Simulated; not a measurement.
# BePt, HSE06: a self-consistent calculation at fixed positions

Program: an electronic-structure code (development build), plane waves with its own PAW datasets. The cell is a known structure type with other elements put in, at an estimated volume. It was generated, and needn't be a real material.

## Input

Lengths are in Å, energies in eV and positions fractional. Keys for the starting density, mixing and convergence are left out.

```yaml
crystal:
  lattice:
    - [0.0, 2.335949, 2.335949]
    - [2.335949, 0.0, 2.335949]
    - [2.335949, 2.335949, 0.0]
  atoms:
    - { symbol: Be, position: [0.0, 0.0, 0.0] }
    - { symbol: Pt, position: [0.5, 0.5, 0.5] }
kpoints:
  mp_grid: { grid: [4, 4, 4], shift: [0, 0, 0] }
magnetization:
  spin_polarized: false
scf:
  occupations: { method: gaussian, width: 0.0547 }
hamiltonian:
  pseudopotentials: { kind: paw }
  xc: hse06
basis:
  ecutwfc: 420
```

## Result

The hybrid ran on the mesh above. Its free energy and density were then corrected to a 7×7×7 mesh, by adding the change that a PBE run showed between the two meshes.

- Free energy: -12618.6945 eV per cell, -6309.3473 eV per atom (its zero depends on the PAW datasets)
- Valence electrons: 20
- k-points at the start of the run: 8
- Spin: not polarised

Electrons near each atom are the smooth valence density's integral over a sphere (radii in Å: Be 1.31, Pt 1.40). The spheres may overlap, only waves up to 11 Å⁻¹ are summed, and the values aren't ionic charges.

| Atom | Electrons |
|---|---|
| Be 1 | 2.39 |
| Pt 2 | 17.11 |

Long-wave Fourier components of the smooth valence density, as its integral over the cell times exp(-iG·r), in electrons:

| h k l | d, Å | Re | Im |
|---|---|---|---|
| 0 0 1 | 2.697 | -9.38 | 0.00 |
| 0 1 0 | 2.697 | -9.38 | 0.00 |
| 1 0 0 | 2.697 | -9.38 | 0.00 |
| 1 1 1 | 2.697 | -9.38 | 0.00 |
| 0 1 1 | 2.336 | 8.30 | 0.00 |
| 1 0 1 | 2.336 | 8.30 | 0.00 |
| 1 1 0 | 2.336 | 8.30 | 0.00 |
| 0 1 -1 | 1.652 | 4.26 | 0.00 |
| 1 0 -1 | 1.652 | 4.26 | 0.00 |
| 1 1 2 | 1.652 | 4.26 | 0.00 |
| 1 2 1 | 1.652 | 4.26 | 0.00 |
| 1 -1 0 | 1.652 | 4.26 | 0.00 |
| 2 1 1 | 1.652 | 4.26 | 0.00 |
| 0 1 2 | 1.409 | -2.81 | 0.00 |

This state isn't known to be the ground state.
